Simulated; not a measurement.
# Ti2Pr2Ge2, PBE: a self-consistent calculation at fixed positions

Program: an electronic-structure code (development build), plane waves with its own PAW datasets. The cell is strained, with displaced atoms. It was generated, and needn't be a real material.

## Input

Lengths are in Å, energies in eV and positions fractional. Keys for the starting density, mixing and convergence are left out.

```yaml
crystal:
  lattice:
    - [4.164137, 0.001066, 0.004044]
    - [0.001066, 4.157537, -0.007969]
    - [0.007732, -0.015236, 7.958507]
  atoms:
    - { symbol: Ti, position: [0.759711, 0.253967, 0.993071] }
    - { symbol: Ti, position: [0.24271, 0.736577, 0.989198] }
    - { symbol: Pr, position: [0.250408, 0.255787, 0.650487] }
    - { symbol: Pr, position: [0.764544, 0.763339, 0.352239] }
    - { symbol: Ge, position: [0.229908, 0.2483, 0.213788] }
    - { symbol: Ge, position: [0.753642, 0.754516, 0.793487] }
kpoints:
  mp_grid: { grid: [4, 4, 3], shift: [0.0, 0.0, 0.5] }
magnetization:
  spin_polarized: false
scf:
  occupations: { method: fermi_dirac }
  lower_state_search: "off"
hamiltonian:
  pseudopotentials: { kind: paw }
  xc: pbe
basis:
  ecutwfc: 420
```

## Result

- Free energy: -27460.8196 eV per cell, -4576.8033 eV per atom (its zero depends on the PAW datasets)
- Energy extrapolated to zero smearing: -27460.3286 eV per cell
- Valence electrons: 78
- k-points at the start of the run: 26
- Spin: not polarised

Electrons near each atom are the smooth valence density's integral over a sphere (radii in Å: Ti 1.40, Pr 1.40, Ge 1.40). The spheres may overlap, only waves up to 11 Å⁻¹ are summed, and the values aren't ionic charges.

| Atom | Electrons |
|---|---|
| Ti 1 | 10.96 |
| Ti 2 | 10.96 |
| Pr 3 | 10.44 |
| Pr 4 | 10.41 |
| Ge 5 | 13.09 |
| Ge 6 | 13.19 |

Long-wave Fourier components of the smooth valence density, as its integral over the cell times exp(-iG·r), in electrons:

| h k l | d, Å | Re | Im |
|---|---|---|---|
| 0 0 1 | 7.958 | 15.2 | 1.20 |
| 1 0 0 | 4.164 | 3.42 | 0.03 |
| 0 1 0 | 4.157 | -0.17 | -0.07 |
| 0 0 2 | 3.979 | -6.82 | 2.97 |
| 1 0 1 | 3.692 | -8.18 | -1.18 |
| 0 1 -1 | 3.691 | 8.55 | 0.93 |
| 1 0 -1 | 3.687 | 9.99 | 2.02 |
| 0 1 1 | 3.679 | -10.6 | -0.23 |
| 1 1 0 | 2.943 | -15.6 | 0.64 |
| 1 -1 0 | 2.941 | 15.7 | 1.84 |
| 0 1 -2 | 2.880 | 18.2 | -0.08 |
| 1 0 2 | 2.880 | -19.2 | 0.70 |
| 1 0 -2 | 2.874 | 17.9 | 0.42 |
| 0 1 2 | 2.869 | -20.4 | 1.14 |

This state isn't known to be the ground state.
